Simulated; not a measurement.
# Be2Cr4S8, a composed functional: a self-consistent calculation at fixed positions

Program: an electronic-structure code (development build), plane waves with its own PAW datasets. The cell is a known structure type with other elements put in, then strained and with its atoms displaced. It was generated, and needn't be a real material.

## Input

Lengths are in Å, energies in eV and positions fractional. Keys for the starting density, mixing and convergence are left out.

```yaml
crystal:
  lattice:
    - [-0.005587, 4.953553, 4.956009]
    - [4.946561, -0.005405, 4.955826]
    - [4.945741, 4.95255, -0.004585]
  atoms:
    - { symbol: Be, position: [0.001712, 0.021999, 0.971806] }
    - { symbol: Be, position: [0.256629, 0.261305, 0.244495] }
    - { symbol: Cr, position: [0.611725, 0.614961, 0.637247] }
    - { symbol: Cr, position: [0.142701, 0.63718, 0.625583] }
    - { symbol: Cr, position: [0.609473, 0.636641, 0.120631] }
    - { symbol: Cr, position: [0.63169, 0.134365, 0.614951] }
    - { symbol: S, position: [0.383692, 0.415482, 0.386771] }
    - { symbol: S, position: [0.423475, 0.860546, 0.873988] }
    - { symbol: S, position: [0.397941, 0.364631, 0.831308] }
    - { symbol: S, position: [0.859441, 0.403054, 0.865488] }
    - { symbol: S, position: [0.844525, 0.386843, 0.383948] }
    - { symbol: S, position: [0.871044, 0.841623, 0.864825] }
    - { symbol: S, position: [0.389814, 0.843009, 0.387531] }
    - { symbol: S, position: [0.82746, 0.903146, 0.417102] }
kpoints:
  mp_grid: { grid: [3, 3, 3], shift: [0.5, 0.0, 0.0] }
magnetization:
  spin_polarized: false
scf:
  occupations: { method: fermi_dirac }
  lower_state_search: "off"
hamiltonian:
  pseudopotentials: { kind: paw }
  xc: { exchange: pbe, correlation: pbe }
basis:
  ecutwfc: 420
```

## Result

- Free energy: -20917.5403 eV per cell, -1494.1100 eV per atom (its zero depends on the PAW datasets)
- Energy extrapolated to zero smearing: -20917.1833 eV per cell
- Valence electrons: 108
- k-points at the start of the run: 14
- Spin: not polarised

Electrons near each atom are the smooth valence density's integral over a sphere (radii in Å: Be 1.31, Cr 1.40, S 1.32). The spheres may overlap, only waves up to 11 Å⁻¹ are summed, and the values aren't ionic charges.

| Atom | Electrons |
|---|---|
| Be 1 | 1.50 |
| Be 2 | 1.46 |
| Cr 3 | 13.55 |
| Cr 4 | 13.72 |
| Cr 5 | 13.86 |
| Cr 6 | 13.94 |
| S 7 | 5.52 |
| S 8 | 5.51 |
| S 9 | 5.55 |
| S 10 | 5.40 |
| S 11 | 5.41 |
| S 12 | 5.48 |
| S 13 | 5.49 |
| S 14 | 5.42 |

Long-wave Fourier components of the smooth valence density, as its integral over the cell times exp(-iG·r), in electrons:

| h k l | d, Å | Re | Im |
|---|---|---|---|
| 1 0 0 | 5.723 | -22.3 | 17.9 |
| 0 1 0 | 5.723 | -18.5 | 18.6 |
| 0 0 1 | 5.722 | -18.6 | 19.6 |
| 1 1 1 | 5.715 | -22.5 | -18.1 |
| 1 1 0 | 4.958 | 5.25 | -0.39 |
| 1 0 1 | 4.956 | 0.46 | 0.12 |
| 0 1 1 | 4.949 | -0.64 | 0.39 |
| 0 1 -1 | 3.507 | 1.38 | 3.07 |
| 1 0 -1 | 3.504 | 2.17 | 0.56 |
| 1 -1 0 | 3.504 | 1.13 | 3.63 |
| 2 1 1 | 3.504 | 2.62 | 4.07 |
| 1 2 1 | 3.501 | 1.87 | -3.88 |
| 1 1 2 | 3.500 | 2.15 | -2.94 |
| 1 1 -1 | 2.990 | 9.13 | -16.8 |

This state isn't known to be the ground state.
